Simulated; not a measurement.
# I3Pd, PBE: a self-consistent calculation at fixed positions

Program: an electronic-structure code (development build), plane waves with its own PAW datasets. The cell is a known structure type with other elements put in, at an estimated volume. It was generated, and needn't be a real material.

## Input

Lengths are in Å, energies in eV and positions fractional. Keys for the starting density, mixing and convergence are left out.

```yaml
crystal:
  lattice:
    - [5.14198557, 0.0, 0.0]
    - [0.0, 5.14198557, 0.0]
    - [0.0, 0.0, 5.08913296]
  atoms:
    - { symbol: I, position: [0.0, 0.5, 0.5] }
    - { symbol: I, position: [0.5, 0.0, 0.5] }
    - { symbol: I, position: [0.5, 0.5, 0.0] }
    - { symbol: Pd, position: [0.0, 0.0, 0.0] }
kpoints:
  mp_grid: { grid: [4, 4, 4], shift: [0.5, 0.5, 0.5] }
magnetization:
  spin_polarized: false
scf:
  occupations: { method: fermi_dirac }
  lower_state_search: "off"
hamiltonian:
  pseudopotentials: { kind: paw }
  xc: pbe
basis:
  ecutwfc: 420
```

## Result

- Free energy: -29508.6974 eV per cell, -7377.1743 eV per atom (its zero depends on the PAW datasets)
- Energy extrapolated to zero smearing: -29508.5595 eV per cell
- Valence electrons: 69
- k-points at the start of the run: 6
- Spin: not polarised

Electrons near each atom are the smooth valence density's integral over a sphere (radii in Å: I 1.40, Pd 1.40). The spheres may overlap, only waves up to 11 Å⁻¹ are summed, and the values aren't ionic charges.

| Atom | Electrons |
|---|---|
| I 1 | 14.92 |
| I 2 | 14.92 |
| I 3 | 14.92 |
| Pd 4 | 16.79 |

Long-wave Fourier components of the smooth valence density, as its integral over the cell times exp(-iG·r), in electrons:

| h k l | d, Å | Re | Im |
|---|---|---|---|
| 0 1 0 | 5.142 | 1.41 | 0.00 |
| 1 0 0 | 5.142 | 1.41 | 0.00 |
| 0 0 1 | 5.089 | 1.41 | 0.00 |
| 1 1 0 | 3.636 | 1.59 | 0.00 |
| 1 -1 0 | 3.636 | 1.59 | 0.00 |
| 0 1 1 | 3.617 | 1.60 | 0.00 |
| 0 1 -1 | 3.617 | 1.60 | 0.00 |
| 1 0 1 | 3.617 | 1.60 | 0.00 |
| 1 0 -1 | 3.617 | 1.60 | 0.00 |
| 1 1 1 | 2.958 | 41.3 | 0.00 |
| 1 1 -1 | 2.958 | 41.3 | 0.00 |
| 1 -1 1 | 2.958 | 41.3 | 0.00 |
| 1 -1 -1 | 2.958 | 41.3 | 0.00 |
| 0 2 0 | 2.571 | 36.3 | 0.00 |

This state isn't known to be the ground state.
